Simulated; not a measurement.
# F12Cr2Cs4, BLYP: a self-consistent calculation at fixed positions

Program: an electronic-structure code (development build), plane waves with its own PAW datasets. The cell is strained, with displaced atoms. It was generated, and needn't be a real material.

## Input

Lengths are in Å, energies in eV and positions fractional. Keys for the starting density, mixing and convergence are left out.

```yaml
crystal:
  lattice:
    - [-4.421148, 8.980556, 4.212169]
    - [4.44324, -0.050782, 4.335825]
    - [4.405333, 4.488808, -0.012876]
  atoms:
    - { symbol: F, position: [0.409179, 0.594905, 0.197137], spin: 0.0 }
    - { symbol: F, position: [0.911132, 0.105146, 0.179388], spin: 0.0 }
    - { symbol: F, position: [0.084806, 0.891497, 0.188871], spin: 0.0 }
    - { symbol: F, position: [0.601856, 0.412889, 0.185493], spin: 0.0 }
    - { symbol: F, position: [0.099961, 0.915304, 0.808342], spin: 0.0 }
    - { symbol: F, position: [0.602021, 0.417749, 0.782388], spin: 0.0 }
    - { symbol: F, position: [0.4253, 0.595198, 0.79683], spin: 0.0 }
    - { symbol: F, position: [0.891727, 0.090921, 0.816848], spin: 0.0 }
    - { symbol: F, position: [0.11253, 0.29852, 0.801327], spin: 0.0 }
    - { symbol: F, position: [0.599713, 0.785632, 0.794128], spin: 0.0 }
    - { symbol: F, position: [0.422256, 0.199886, 0.206445], spin: 0.0 }
    - { symbol: F, position: [0.900391, 0.745713, 0.178735], spin: 0.0 }
    - { symbol: Cr, position: [0.995866, 0.999397, 0.019564], spin: 3.0 }
    - { symbol: Cr, position: [0.492893, 0.490335, 0.013832], spin: 3.0 }
    - { symbol: Cs, position: [0.127558, 0.384091, 0.239045], spin: 0.0 }
    - { symbol: Cs, position: [0.62588, 0.874558, 0.247285], spin: 0.0 }
    - { symbol: Cs, position: [0.370518, 0.104048, 0.751013], spin: 0.0 }
    - { symbol: Cs, position: [0.863678, 0.612368, 0.735277], spin: 0.0 }
kpoints:
  mp_grid: { grid: [2, 4, 4], shift: [0.5, 0.5, 0.0] }
magnetization:
  spin_polarized: true
scf:
  occupations: { method: cold, width: 0.14 }
hamiltonian:
  pseudopotentials: { kind: paw }
  xc: blyp
basis:
  ecutwfc: 420
```

## Result

- Free energy: -39265.3415 eV per cell, -2181.4079 eV per atom (its zero depends on the PAW datasets)
- Energy extrapolated to zero smearing: -39265.3535 eV per cell
- Valence electrons: 148
- k-points at the start of the run: 16
- Spin: collinear
- Total spin moment of the cell: about 4.0 μB

Electrons near each atom are the smooth valence density's integral over a sphere (radii in Å: F 0.96, Cr 1.40, Cs 1.40). The spheres may overlap, only waves up to 11 Å⁻¹ are summed, and the values aren't ionic charges. The spin moments are the program's own, from other spheres that don't overlap.

| Atom | Electrons | Spin moment, μB |
|---|---|---|
| F 1 | 6.85 | 0.06 |
| F 2 | 6.94 | 0.03 |
| F 3 | 6.95 | 0.08 |
| F 4 | 6.78 | 0.02 |
| F 5 | 6.78 | 0.01 |
| F 6 | 6.76 | 0.02 |
| F 7 | 6.88 | 0.04 |
| F 8 | 6.76 | 0.03 |
| F 9 | 6.76 | 0.01 |
| F 10 | 6.80 | 0.01 |
| F 11 | 6.90 | 0.03 |
| F 12 | 7.01 | 0.03 |
| Cr 13 | 19.33 | 1.23 |
| Cr 14 | 18.34 | 1.34 |
| Cs 15 | 6.69 | 0.00 |
| Cs 16 | 6.70 | 0.00 |
| Cs 17 | 6.69 | 0.00 |
| Cs 18 | 6.70 | 0.00 |

Long-wave Fourier components of the smooth valence density, as its integral over the cell times exp(-iG·r), in electrons:

| h k l | d, Å | Re | Im |
|---|---|---|---|
| 1 0 0 | 10.105 | -1.48 | 2.22 |
| 1 0 1 | 5.409 | 2.20 | -0.83 |
| 0 1 1 | 5.325 | 2.28 | -2.23 |
| 0 1 0 | 5.272 | 0.61 | 0.84 |
| 1 -1 0 | 5.149 | 52.3 | 0.26 |
| 0 0 1 | 5.090 | 49.6 | -1.15 |
| 1 1 1 | 5.071 | 54.8 | -1.34 |
| 2 0 0 | 5.052 | 50.0 | -0.79 |
| 2 0 1 | 4.502 | 33.6 | -5.13 |
| 1 -1 -1 | 4.418 | 32.7 | 2.34 |
| 1 1 0 | 4.311 | 33.5 | 0.17 |
| 2 -1 0 | 4.115 | 0.49 | 2.66 |
| 2 1 1 | 4.013 | -1.84 | -1.70 |
| 1 0 -1 | 3.997 | 2.62 | 1.81 |

This state isn't known to be the ground state.
